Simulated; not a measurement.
# Ba3KFe2Mo2O12, r2SCAN: a self-consistent calculation at fixed positions

Program: an electronic-structure code (development build), plane waves with its own PAW datasets. The cell is a crystal's, with a point defect. It was generated, and needn't be a real material.

## Input

Lengths are in Å, energies in eV and positions fractional. Keys for the starting density, mixing and convergence are left out.

```yaml
crystal:
  lattice:
    - [-3.907147, -0.045551, 3.976669]
    - [4.021187, 0.005172, 4.090709]
    - [0.050723, 8.1173, -0.040379]
  atoms:
    - { symbol: Ba, position: [0.000422, 0.499606, 0.252654] }
    - { symbol: K, position: [0.497565, 0.000598, 0.746916] }
    - { symbol: Ba, position: [0.001064, 0.500087, 0.756478] }
    - { symbol: Ba, position: [0.506739, 0.002197, 0.252093] }
    - { symbol: Fe, position: [0.996732, 0.997057, 0.500347] }
    - { symbol: Fe, position: [0.506214, 0.500015, 0.995025] }
    - { symbol: Mo, position: [0.992932, 0.001982, 0.006305] }
    - { symbol: Mo, position: [0.500428, 0.506669, 0.504474] }
    - { symbol: O, position: [0.255354, 0.739653, 0.498228] }
    - { symbol: O, position: [0.752812, 0.247119, 0.005939] }
    - { symbol: O, position: [0.000721, 0.000402, 0.243634] }
    - { symbol: O, position: [0.499168, 0.510042, 0.740342] }
    - { symbol: O, position: [0.232372, 0.755775, 0.004113] }
    - { symbol: O, position: [0.738308, 0.260716, 0.500058] }
    - { symbol: O, position: [0.994945, 0.004861, 0.764163] }
    - { symbol: O, position: [0.509915, 0.506947, 0.257432] }
    - { symbol: O, position: [0.244324, 0.242281, 0.000244] }
    - { symbol: O, position: [0.731669, 0.745181, 0.500327] }
    - { symbol: O, position: [0.258705, 0.260837, 0.506622] }
    - { symbol: O, position: [0.751942, 0.760108, 0.001069] }
kpoints:
  mp_grid: { grid: [3, 3, 3], shift: [0.5, 0.0, 0.5] }
magnetization:
  spin_polarized: false
scf:
  occupations: { method: fermi_dirac, width: 0.0876 }
  lower_state_search: "off"
hamiltonian:
  pseudopotentials: { kind: paw }
  xc: r2scan
basis:
  ecutwfc: 500
```

## Result

- Free energy: -45179.8273 eV per cell, -2258.9914 eV per atom (its zero depends on the PAW datasets)
- Energy extrapolated to zero smearing: -45179.7193 eV per cell
- Valence electrons: 171
- k-points at the start of the run: 14
- Spin: not polarised

Electrons near each atom are the smooth valence density's integral over a sphere (radii in Å: Ba 1.40, K 1.40, Fe 1.40, Mo 1.40, O 0.95). The spheres may overlap, only waves up to 11 Å⁻¹ are summed, and the values aren't ionic charges.

| Atom | Electrons |
|---|---|
| Ba 1 | 7.42 |
| K 2 | 7.90 |
| Ba 3 | 7.40 |
| Ba 4 | 7.42 |
| Fe 5 | 15.60 |
| Fe 6 | 15.72 |
| Mo 7 | 13.48 |
| Mo 8 | 13.61 |
| O 9 | 5.75 |
| O 10 | 5.74 |
| O 11 | 5.74 |
| O 12 | 5.72 |
| O 13 | 5.72 |
| O 14 | 5.73 |
| O 15 | 5.68 |
| O 16 | 5.71 |
| O 17 | 5.70 |
| O 18 | 5.74 |
| O 19 | 5.70 |
| O 20 | 5.72 |

Long-wave Fourier components of the smooth valence density, as its integral over the cell times exp(-iG·r), in electrons:

| h k l | d, Å | Re | Im |
|---|---|---|---|
| 0 0 1 | 8.117 | 0.05 | -0.12 |
| 0 1 0 | 5.735 | -0.04 | 0.85 |
| 1 0 0 | 5.574 | -0.93 | 1.92 |
| 0 1 1 | 4.688 | -3.09 | -1.20 |
| 0 1 -1 | 4.679 | -3.49 | -0.50 |
| 1 0 -1 | 4.630 | -3.11 | 2.57 |
| 1 0 1 | 4.560 | -1.59 | -1.15 |
| 0 0 2 | 4.058 | 43.4 | -0.75 |
| 1 1 0 | 4.032 | 43.3 | -0.32 |
| 1 -1 0 | 3.963 | 43.2 | 0.99 |
| 1 1 -1 | 3.626 | 0.04 | 1.51 |
| 1 1 1 | 3.596 | 0.12 | -1.52 |
| 1 -1 -1 | 3.579 | 0.64 | -0.52 |
| 1 -1 1 | 3.543 | -0.34 | -1.47 |

This state isn't known to be the ground state.
